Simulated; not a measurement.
# AgBiSe2, PBE: a self-consistent calculation at fixed positions

Program: an electronic-structure code (development build), plane waves with its own PAW datasets. The cell matches entry 9011022 of the Crystallography Open Database, at 1.049 times its volume per atom.

## Input

Lengths are in Å, energies in eV and positions fractional. Keys for the starting density, mixing and convergence are left out.

```yaml
crystal:
  lattice:
    - [1.25501, -4.041774, 0.0]
    - [0.0, 2.215725, -3.605769]
    - [5.880821, 4.041774, 0.0]
  atoms:
    - { symbol: Ag, position: [0.0, 0.0, 0.0] }
    - { symbol: Bi, position: [0.5, 0.5, 0.5] }
    - { symbol: Se, position: [0.26, 0.74, 0.78] }
    - { symbol: Se, position: [0.74, 0.26, 0.22] }
kpoints:
  mp_grid: { grid: [5, 5, 3], shift: [0.5, 0.5, 0.5] }
magnetization:
  spin_polarized: false
scf:
  occupations: { method: fermi_dirac }
  lower_state_search: "off"
hamiltonian:
  pseudopotentials: { kind: paw }
  xc: pbe
basis:
  ecutwfc: 420
```

## Result

- Free energy: -30926.2211 eV per cell, -7731.5553 eV per atom (its zero depends on the PAW datasets)
- Energy extrapolated to zero smearing: -30926.2187 eV per cell
- Valence electrons: 66
- k-points at the start of the run: 24
- Spin: not polarised

Electrons near each atom are the smooth valence density's integral over a sphere (radii in Å: Ag 1.40, Bi 1.40, Se 1.40). The spheres may overlap, only waves up to 11 Å⁻¹ are summed, and the values aren't ionic charges.

| Atom | Electrons |
|---|---|
| Ag 1 | 17.89 |
| Bi 2 | 12.58 |
| Se 3 | 14.91 |
| Se 4 | 14.91 |

Long-wave Fourier components of the smooth valence density, as its integral over the cell times exp(-iG·r), in electrons:

| h k l | d, Å | Re | Im |
|---|---|---|---|
| 0 0 1 | 6.705 | 10.0 | 0.00 |
| 1 0 0 | 3.606 | 3.38 | 0.00 |
| 0 1 0 | 3.606 | 3.38 | 0.00 |
| 1 -1 -1 | 3.606 | 3.38 | 0.00 |
| 1 0 -1 | 3.444 | -0.69 | 0.00 |
| 0 1 1 | 3.444 | -0.69 | 0.00 |
| 1 -1 0 | 3.444 | -0.69 | 0.00 |
| 0 0 2 | 3.352 | 0.63 | 0.00 |
| 0 1 -1 | 2.962 | 41.1 | 0.00 |
| 1 0 1 | 2.962 | 41.1 | 0.00 |
| 1 -1 -2 | 2.962 | 41.1 | 0.00 |
| 1 0 -2 | 2.709 | -1.50 | 0.00 |
| 0 1 2 | 2.709 | -1.50 | 0.00 |
| 1 -1 1 | 2.709 | -1.51 | 0.00 |

This state isn't known to be the ground state.
